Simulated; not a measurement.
# FeSnCu2S4, r2SCAN: a self-consistent calculation at fixed positions

Program: an electronic-structure code (development build), plane waves with its own PAW datasets. The cell matches entry 1011151 of the Crystallography Open Database, at 1.043 times its volume per atom.

## Input

Lengths are in Å, energies in eV and positions fractional. Keys for the starting density, mixing and convergence are left out.

```yaml
crystal:
  lattice:
    - [-2.76825627, 2.76825627, 5.43764625]
    - [2.76825627, -2.76825627, 5.43764625]
    - [2.76825627, 2.76825627, -5.43764625]
  atoms:
    - { symbol: Fe, position: [0.0, 0.0, 0.0] }
    - { symbol: Sn, position: [0.5, 0.5, 0.0] }
    - { symbol: Cu, position: [0.25, 0.75, 0.5] }
    - { symbol: Cu, position: [0.75, 0.25, 0.5] }
    - { symbol: S, position: [0.377, 0.377, 0.49] }
    - { symbol: S, position: [0.623, 0.113, 0.0] }
    - { symbol: S, position: [0.887, 0.887, 0.51] }
    - { symbol: S, position: [0.113, 0.623, 0.0] }
kpoints:
  mp_grid: { grid: [4, 4, 5], shift: [0.5, 0.5, 0.5] }
magnetization:
  spin_polarized: false
scf:
  occupations: { method: fermi_dirac }
  lower_state_search: "off"
hamiltonian:
  pseudopotentials: { kind: paw }
  xc: r2scan
basis:
  ecutwfc: 500
```

## Result

- Free energy: -27411.5248 eV per cell, -3426.4406 eV per atom (its zero depends on the PAW datasets)
- Energy extrapolated to zero smearing: -27411.3913 eV per cell
- Valence electrons: 92
- k-points at the start of the run: 26
- Spin: not polarised

Electrons near each atom are the smooth valence density's integral over a sphere (radii in Å: Fe 1.40, Sn 1.40, Cu 1.40, S 1.32). The spheres may overlap, only waves up to 11 Å⁻¹ are summed, and the values aren't ionic charges.

| Atom | Electrons |
|---|---|
| Fe 1 | 15.37 |
| Sn 2 | 12.26 |
| Cu 3 | 18.62 |
| Cu 4 | 18.62 |
| S 5 | 5.40 |
| S 6 | 5.40 |
| S 7 | 5.40 |
| S 8 | 5.40 |

Long-wave Fourier components of the smooth valence density, as its integral over the cell times exp(-iG·r), in electrons:

| h k l | d, Å | Re | Im |
|---|---|---|---|
| 1 1 -1 | 5.438 | -10.7 | 0.00 |
| 0 1 0 | 4.934 | 3.32 | 0.00 |
| 0 1 -1 | 4.934 | 3.32 | 0.00 |
| 1 0 0 | 4.934 | 3.32 | 0.00 |
| 1 0 -1 | 4.934 | 3.32 | 0.00 |
| 0 0 1 | 3.915 | -9.56 | 0.00 |
| 1 -1 0 | 3.915 | -9.56 | 0.00 |
| 0 2 -1 | 3.177 | 50.1 | -11.5 |
| 1 1 0 | 3.177 | 50.1 | 11.5 |
| 1 1 -2 | 3.177 | 50.1 | 11.5 |
| 2 0 -1 | 3.177 | 50.1 | -11.5 |
| 1 2 -2 | 3.033 | 3.10 | 0.00 |
| 1 2 -1 | 3.033 | 3.10 | 0.00 |
| 2 1 -2 | 3.033 | 3.10 | 0.00 |

This state isn't known to be the ground state.
